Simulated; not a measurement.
# B3BiO6, PBE: a self-consistent calculation at fixed positions

Program: an electronic-structure code (development build), plane waves with its own PAW datasets. The cell is strained, with displaced atoms. It was generated, and needn't be a real material.

## Input

Lengths are in Å, energies in eV and positions fractional. Keys for the starting density, mixing and convergence are left out.

```yaml
crystal:
  lattice:
    - [3.477441, 2.432143, -0.003436]
    - [3.444461, -2.385139, 0.016188]
    - [1.693291, 0.036208, -6.046296]
  atoms:
    - { symbol: B, position: [0.681344, 0.313313, 0.511636] }
    - { symbol: B, position: [0.28276, 0.181816, 0.310481] }
    - { symbol: B, position: [0.807032, 0.673113, 0.702075] }
    - { symbol: Bi, position: [0.965324, 0.975383, 0.019492] }
    - { symbol: O, position: [0.374991, 0.323148, 0.469554] }
    - { symbol: O, position: [0.687095, 0.596451, 0.559853] }
    - { symbol: O, position: [0.512105, 0.091649, 0.133591] }
    - { symbol: O, position: [0.913968, 0.497067, 0.87558] }
    - { symbol: O, position: [0.805957, 0.98831, 0.683106] }
    - { symbol: O, position: [0.954044, 0.225499, 0.330921] }
kpoints:
  mp_grid: { grid: [5, 5, 3], shift: [0.5, 0.5, 0.5] }
magnetization:
  spin_polarized: false
scf:
  occupations: { method: fermi_dirac }
  lower_state_search: "off"
hamiltonian:
  pseudopotentials: { kind: paw }
  xc: pbe
basis:
  ecutwfc: 420
```

## Result

- Free energy: -16272.1780 eV per cell, -1627.2178 eV per atom (its zero depends on the PAW datasets)
- Energy extrapolated to zero smearing: -16272.1780 eV per cell
- Valence electrons: 60
- k-points at the start of the run: 38
- Spin: not polarised

Electrons near each atom are the smooth valence density's integral over a sphere (radii in Å: B 1.15, Bi 1.40, O 0.95). The spheres may overlap, only waves up to 11 Å⁻¹ are summed, and the values aren't ionic charges.

| Atom | Electrons |
|---|---|
| B 1 | 6.04 |
| B 2 | 5.51 |
| B 3 | 6.83 |
| Bi 4 | 13.17 |
| O 5 | 6.03 |
| O 6 | 6.27 |
| O 7 | 6.10 |
| O 8 | 6.04 |
| O 9 | 6.07 |
| O 10 | 6.11 |

Long-wave Fourier components of the smooth valence density, as the integral over the cell of the density times exp(-iG·r), in electrons:

| h k l | d, Å | Re | Im |
|---|---|---|---|
| 0 0 1 | 6.049 | 0.28 | -0.19 |
| 1 0 0 | 3.925 | 9.52 | 13.9 |
| 0 1 0 | 3.885 | 7.43 | -9.16 |
| 1 0 1 | 3.572 | 2.00 | 3.06 |
| 0 1 1 | 3.516 | 1.66 | -1.18 |
| 1 1 0 | 3.334 | -0.36 | 3.20 |
| 1 1 1 | 3.320 | 1.88 | 1.74 |
| 1 0 -1 | 3.070 | 18.5 | -4.05 |
| 0 1 -1 | 3.067 | 20.6 | 9.99 |
| 0 0 2 | 3.025 | 8.71 | -2.91 |
| 1 1 -1 | 2.637 | 3.11 | 4.17 |
| 1 1 2 | 2.616 | 12.4 | 1.06 |
| 1 0 2 | 2.612 | 4.76 | 6.95 |
| 0 1 2 | 2.581 | 4.14 | -8.72 |

This state isn't known to be the ground state.
